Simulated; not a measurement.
# Pd4Tl, a composed functional: a self-consistent calculation at fixed positions

Program: an electronic-structure code (development build), plane waves with its own PAW datasets. The system is an isolated atom, molecule or cluster in a periodic box.

## Input

Lengths are in Å, energies in eV and positions fractional. Keys for the starting density, mixing and convergence are left out.

```yaml
crystal:
  lattice:
    - [16.048268, 0.0, 0.0]
    - [0.0, 16.048268, 0.0]
    - [0.0, 0.0, 16.048268]
  atoms:
    - { symbol: Pd, position: [0.617244015, 0.367260058, 0.5] }
    - { symbol: Pd, position: [0.387331698, 0.5, 0.386553042] }
    - { symbol: Pd, position: [0.387331698, 0.5, 0.613446958] }
    - { symbol: Tl, position: [0.5, 0.5, 0.5] }
    - { symbol: Pd, position: [0.617290002, 0.632739942, 0.5] }
kpoints:
  mp_grid: { grid: [1, 1, 1], shift: [0.0, 0.0, 0.0] }
magnetization:
  spin_polarized: false
scf:
  occupations: { method: gaussian, width: 0.0276 }
  lower_state_search: "off"
hamiltonian:
  pseudopotentials: { kind: paw }
  xc: { exchange: r2scan, correlation: pbesol }
basis:
  ecutwfc: 500
```

## Result

- Free energy: -39436.2651 eV per cell, -7887.2530 eV per atom (its zero depends on the PAW datasets)
- Energy extrapolated to zero smearing: -39436.2574 eV per cell
- Valence electrons: 85
- k-points at the start of the run: 1
- Spin: not polarised

Electrons near each atom are the smooth valence density's integral over a sphere (radii in Å: Pd 1.40, Tl 1.40). The spheres may overlap, only waves up to 11 Å⁻¹ are summed, and the values aren't ionic charges.

| Atom | Electrons |
|---|---|
| Pd 1 | 17.03 |
| Pd 2 | 17.10 |
| Pd 3 | 17.10 |
| Tl 4 | 11.33 |
| Pd 5 | 17.03 |

Long-wave Fourier components of the smooth valence density, as its integral over the cell times exp(-iG·r), in electrons:

| h k l | d, Å | Re | Im |
|---|---|---|---|
| 0 0 1 | 16.048 | -75.0 | 0.00 |
| 0 1 0 | 16.048 | -71.9 | 0.00 |
| 1 0 0 | 16.048 | -65.8 | 0.78 |
| 0 1 1 | 11.348 | 62.2 | 0.00 |
| 0 1 -1 | 11.348 | 62.2 | 0.00 |
| 1 0 1 | 11.348 | 58.2 | -6.20 |
| 1 0 -1 | 11.348 | 58.2 | -6.20 |
| 1 1 0 | 11.348 | 56.2 | 6.84 |
| 1 -1 0 | 11.348 | 56.2 | 6.83 |
| 1 1 1 | 9.265 | -48.9 | -1.38 |
| 1 1 -1 | 9.265 | -48.9 | -1.38 |
| 1 -1 1 | 9.265 | -48.9 | -1.38 |
| 1 -1 -1 | 9.265 | -48.9 | -1.38 |
| 0 0 2 | 8.024 | 50.5 | 0.00 |

This state isn't known to be the ground state.
